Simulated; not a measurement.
# La3Al, PBEsol: a self-consistent calculation at fixed positions

Program: an electronic-structure code (development build), plane waves with its own PAW datasets. The cell is a known structure type with other elements put in, at an estimated volume. It was generated, and needn't be a real material.

## Input

Lengths are in Å, energies in eV and positions fractional. Keys for the starting density, mixing and convergence are left out.

```yaml
crystal:
  lattice:
    - [5.381728, 0.0, 0.0]
    - [0.0, 5.381728, 0.0]
    - [0.0, 0.0, 5.381728]
  atoms:
    - { symbol: La, position: [0.0, 0.5, 0.5] }
    - { symbol: La, position: [0.5, 0.0, 0.5] }
    - { symbol: La, position: [0.5, 0.5, 0.0] }
    - { symbol: Al, position: [0.0, 0.0, 0.0] }
kpoints:
  mp_grid: { grid: [4, 4, 4], shift: [0.5, 0.5, 0.5] }
magnetization:
  spin_polarized: false
scf:
  occupations: { method: methfessel_paxton, width: 0.1076 }
  lower_state_search: "off"
hamiltonian:
  pseudopotentials: { kind: paw }
  xc: pbesol
basis:
  ecutwfc: 420
```

## Result

- Free energy: -19008.0068 eV per cell, -4752.0017 eV per atom (its zero depends on the PAW datasets)
- Energy extrapolated to zero smearing: -19008.0040 eV per cell
- Valence electrons: 36
- k-points at the start of the run: 4
- Spin: not polarised

Electrons near each atom are the smooth valence density's integral over a sphere (radii in Å: La 1.40, Al 1.40). The spheres may overlap, only waves up to 11 Å⁻¹ are summed, and the values aren't ionic charges.

| Atom | Electrons |
|---|---|
| La 1 | 8.17 |
| La 2 | 8.17 |
| La 3 | 8.17 |
| Al 4 | 1.67 |

Long-wave Fourier components of the smooth valence density, as its integral over the cell times exp(-iG·r), in electrons:

| h k l | d, Å | Re | Im |
|---|---|---|---|
| 0 0 1 | 5.382 | -5.83 | 0.00 |
| 0 1 0 | 5.382 | -5.83 | 0.00 |
| 1 0 0 | 5.382 | -5.83 | 0.00 |
| 0 1 1 | 3.805 | -4.41 | 0.00 |
| 0 1 -1 | 3.805 | -4.41 | 0.00 |
| 1 0 1 | 3.805 | -4.41 | 0.00 |
| 1 0 -1 | 3.805 | -4.41 | 0.00 |
| 1 1 0 | 3.805 | -4.41 | 0.00 |
| 1 -1 0 | 3.805 | -4.41 | 0.00 |
| 1 1 1 | 3.107 | 13.0 | 0.00 |
| 1 1 -1 | 3.107 | 13.0 | 0.00 |
| 1 -1 1 | 3.107 | 13.0 | 0.00 |
| 1 -1 -1 | 3.107 | 13.0 | 0.00 |
| 0 0 2 | 2.691 | 9.86 | 0.00 |

This state isn't known to be the ground state.
